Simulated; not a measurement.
# P8Mo8, r2SCAN +U: a self-consistent calculation at fixed positions

Program: an electronic-structure code (development build), plane waves with its own PAW datasets. The cell is a known structure type with other elements put in, then strained and with its atoms displaced. It was generated, and needn't be a real material.

## Input

Lengths are in Å, energies in eV and positions fractional. Keys for the starting density, mixing and convergence are left out.

```yaml
crystal:
  lattice:
    - [6.495795, 0.077077, 0.100756]
    - [3.314642, 5.490186, 0.103343]
    - [0.098688, 0.059903, 6.296997]
  atoms:
    - { symbol: P, position: [0.678714, 0.676943, 0.833076] }
    - { symbol: P, position: [0.344396, 0.342924, 0.314388] }
    - { symbol: Mo, position: [0.000274, 0.01819, 0.565562] }
    - { symbol: Mo, position: [0.990858, 0.014387, 0.078561] }
    - { symbol: Mo, position: [0.992498, 0.49496, 0.550728] }
    - { symbol: Mo, position: [0.496978, 0.478819, 0.041954] }
    - { symbol: Mo, position: [0.498679, 0.976021, 0.532137] }
    - { symbol: Mo, position: [0.036105, 0.475358, 0.059386] }
    - { symbol: Mo, position: [0.518812, 0.516938, 0.562098] }
    - { symbol: Mo, position: [0.483196, 0.010953, 0.053923] }
    - { symbol: P, position: [0.343612, 0.82291, 0.299216] }
    - { symbol: P, position: [0.16654, 0.172065, 0.781116] }
    - { symbol: P, position: [0.812816, 0.345686, 0.301266] }
    - { symbol: P, position: [0.672822, 0.170997, 0.799595] }
    - { symbol: P, position: [0.815532, 0.8275, 0.298001] }
    - { symbol: P, position: [0.154183, 0.669535, 0.804424] }
kpoints:
  mp_grid: { grid: [3, 4, 3], shift: [0.5, 0.0, 0.0] }
magnetization:
  spin_polarized: false
scf:
  occupations: { method: fermi_dirac }
  lower_state_search: "off"
hamiltonian:
  pseudopotentials: { kind: paw }
  xc: r2scan
  hubbard:
    projectors: all-electron-ortho-atomic
    sites: [{ species: Mo, l: d, u_eff: 2.8 }]
basis:
  ecutwfc: 500
```

## Result

- Free energy: -45795.3461 eV per cell, -2862.2091 eV per atom (its zero depends on the PAW datasets)
- Energy extrapolated to zero smearing: -45795.2664 eV per cell
- Valence electrons: 152
- k-points at the start of the run: 19
- Spin: not polarised

Electrons near each atom are the smooth valence density's integral over a sphere (radii in Å: P 1.39, Mo 1.40). The spheres may overlap, only waves up to 11 Å⁻¹ are summed, and the values aren't ionic charges.

| Atom | Electrons |
|---|---|
| P 1 | 5.23 |
| P 2 | 5.33 |
| Mo 3 | 13.13 |
| Mo 4 | 13.02 |
| Mo 5 | 13.15 |
| Mo 6 | 13.21 |
| Mo 7 | 13.20 |
| Mo 8 | 13.14 |
| Mo 9 | 13.16 |
| Mo 10 | 13.16 |
| P 11 | 5.43 |
| P 12 | 5.44 |
| P 13 | 5.46 |
| P 14 | 5.32 |
| P 15 | 5.32 |
| P 16 | 5.18 |

Eigenvalues of the Hubbard occupation matrices (for one spin):

- Mo 3 4d: 0.44 0.50 0.51 0.67 0.67
- Mo 4 4d: 0.43 0.49 0.50 0.67 0.69
- Mo 5 4d: 0.44 0.48 0.54 0.66 0.68
- Mo 6 4d: 0.44 0.51 0.52 0.66 0.67
- Mo 7 4d: 0.44 0.48 0.54 0.66 0.68
- Mo 8 4d: 0.44 0.50 0.52 0.66 0.67
- Mo 9 4d: 0.43 0.50 0.53 0.65 0.68
- Mo 10 4d: 0.43 0.50 0.53 0.65 0.67

Long-wave Fourier components of the smooth valence density, as the integral over the cell of the density times exp(-iG·r), in electrons:

| h k l | d, Å | Re | Im |
|---|---|---|---|
| 0 0 1 | 6.294 | -0.52 | -1.80 |
| 1 1 0 | 5.637 | -0.68 | -4.64 |
| 1 0 0 | 5.521 | -0.77 | -0.59 |
| 0 1 0 | 5.450 | -0.64 | -3.43 |
| 1 1 1 | 4.277 | 2.38 | 8.88 |
| 1 0 1 | 4.185 | -1.60 | -3.00 |
| 0 1 1 | 4.159 | -1.80 | -6.48 |
| 1 1 -1 | 4.125 | -1.49 | 5.01 |
| 1 0 -1 | 4.116 | 0.35 | -3.84 |
| 0 1 -1 | 4.082 | 0.24 | -2.15 |
| 2 1 0 | 3.246 | 0.74 | 4.36 |
| 1 2 0 | 3.203 | 0.78 | -4.48 |
| 0 0 2 | 3.147 | 37.0 | -31.5 |
| 1 -1 0 | 3.139 | 0.65 | 3.66 |

This state isn't known to be the ground state.
